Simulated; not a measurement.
# W2Rh6, BLYP: a self-consistent calculation at fixed positions

Program: an electronic-structure code (development build), plane waves with its own PAW datasets. The cell is a slab in vacuum. It was generated, and needn't be a real material.

## Input

Lengths are in Å, energies in eV and positions fractional. Keys for the starting density, mixing and convergence are left out.

```yaml
crystal:
  lattice:
    - [5.427006, 0.0, 0.0]
    - [-2.753873, 4.637919, 0.0]
    - [0.0, 0.0, 11.813788]
  atoms:
    - { symbol: W, position: [0.313591, 0.703014, 0.296319] }
    - { symbol: W, position: [0.67397, 0.342654, 0.068462] }
    - { symbol: Rh, position: [0.821206, 0.672467, 0.282059] }
    - { symbol: Rh, position: [0.183611, 0.856509, 0.096465] }
    - { symbol: Rh, position: [0.27383, 0.120036, 0.268253] }
    - { symbol: Rh, position: [0.142094, 0.332691, 0.096899] }
    - { symbol: Rh, position: [0.751669, 0.144419, 0.287878] }
    - { symbol: Rh, position: [0.600476, 0.805657, 0.095811] }
kpoints:
  mp_grid: { grid: [4, 4, 1], shift: [0.0, 0.5, 0.0] }
magnetization:
  spin_polarized: false
scf:
  occupations: { method: fermi_dirac }
  lower_state_search: "off"
hamiltonian:
  pseudopotentials: { kind: paw }
  xc: blyp
basis:
  ecutwfc: 420
```

## Result

- Free energy: -59314.5552 eV per cell, -7414.3194 eV per atom (its zero depends on the PAW datasets)
- Energy extrapolated to zero smearing: -59314.3769 eV per cell
- Valence electrons: 130
- k-points at the start of the run: 8
- Spin: not polarised

Electrons near each atom are the smooth valence density's integral over a sphere (radii in Å: W 1.40, Rh 1.40). The spheres may overlap, only waves up to 11 Å⁻¹ are summed, and the values aren't ionic charges.

| Atom | Electrons |
|---|---|
| W 1 | 12.51 |
| W 2 | 12.19 |
| Rh 3 | 16.35 |
| Rh 4 | 16.53 |
| Rh 5 | 16.63 |
| Rh 6 | 16.35 |
| Rh 7 | 16.40 |
| Rh 8 | 16.41 |

Long-wave Fourier components of the smooth valence density, as the integral over the cell of the density times exp(-iG·r), in electrons:

| h k l | d, Å | Re | Im |
|---|---|---|---|
| 0 0 1 | 11.814 | 39.8 | -94.8 |
| 0 0 2 | 5.907 | -27.9 | -28.3 |
| 1 -1 0 | 4.702 | -5.33 | -2.36 |
| 1 0 0 | 4.666 | -1.60 | -2.96 |
| 0 1 0 | 4.638 | 9.95 | 4.97 |
| 1 -1 1 | 4.369 | -3.65 | 5.92 |
| 1 -1 -1 | 4.369 | 3.04 | 0.14 |
| 1 0 1 | 4.340 | -3.32 | -5.65 |
| 1 0 -1 | 4.340 | 0.21 | -5.76 |
| 0 1 1 | 4.317 | 3.52 | -9.58 |
| 0 1 -1 | 4.317 | -5.11 | 10.6 |
| 0 0 3 | 3.938 | 20.1 | -7.85 |
| 1 -1 2 | 3.679 | 4.13 | 4.54 |
| 1 -1 -2 | 3.679 | -6.58 | 9.20 |

This state isn't known to be the ground state.
